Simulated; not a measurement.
# LiS, HSE06: a self-consistent calculation at fixed positions

Program: an electronic-structure code (development build), plane waves with its own PAW datasets. The cell is a known structure type with other elements put in, at an estimated volume. It was generated, and needn't be a real material.

## Input

Lengths are in Å, energies in eV and positions fractional. Keys for the starting density, mixing and convergence are left out.

```yaml
crystal:
  lattice:
    - [0.0, 2.430349, 2.430349]
    - [2.430349, 0.0, 2.430349]
    - [2.430349, 2.430349, 0.0]
  atoms:
    - { symbol: Li, position: [0.0, 0.0, 0.0] }
    - { symbol: S, position: [0.5, 0.5, 0.5] }
kpoints:
  mp_grid: { grid: [4, 4, 4], shift: [0, 0, 0] }
magnetization:
  spin_polarized: false
scf:
  occupations: { method: fermi_dirac }
hamiltonian:
  pseudopotentials: { kind: paw }
  xc: hse06
basis:
  ecutwfc: 420
```

## Result

The hybrid ran on the mesh above. Its free energy and density were then corrected to a 6×6×6 mesh, by adding the change that a PBE run showed between the two meshes.

- Free energy: -1108.0957 eV per cell, -554.0479 eV per atom (its zero depends on the PAW datasets)
- Valence electrons: 9
- k-points at the start of the run: 8
- Spin: not polarised

Electrons near each atom are the smooth valence density's integral over a sphere (radii in Å: Li 1.40, S 1.32). The spheres may overlap, only waves up to 11 Å⁻¹ are summed, and the values aren't ionic charges.

| Atom | Electrons |
|---|---|
| Li 1 | 3.17 |
| S 2 | 5.14 |

Long-wave Fourier components of the smooth valence density, as its integral over the cell times exp(-iG·r), in electrons:

| h k l | d, Å | Re | Im |
|---|---|---|---|
| 0 0 1 | 2.806 | -0.47 | 0.00 |
| 0 1 0 | 2.806 | -0.47 | 0.00 |
| 1 0 0 | 2.806 | -0.47 | 0.00 |
| 1 1 1 | 2.806 | -0.47 | 0.00 |
| 0 1 1 | 2.430 | 3.24 | 0.00 |
| 1 0 1 | 2.430 | 3.24 | 0.00 |
| 1 1 0 | 2.430 | 3.24 | 0.00 |
| 0 1 -1 | 1.718 | 1.64 | 0.00 |
| 1 0 -1 | 1.718 | 1.64 | 0.00 |
| 1 1 2 | 1.718 | 1.64 | 0.00 |
| 1 2 1 | 1.718 | 1.64 | 0.00 |
| 1 -1 0 | 1.718 | 1.64 | 0.00 |
| 2 1 1 | 1.718 | 1.64 | 0.00 |
| 0 1 2 | 1.466 | 1.25 | 0.00 |

This state isn't known to be the ground state.
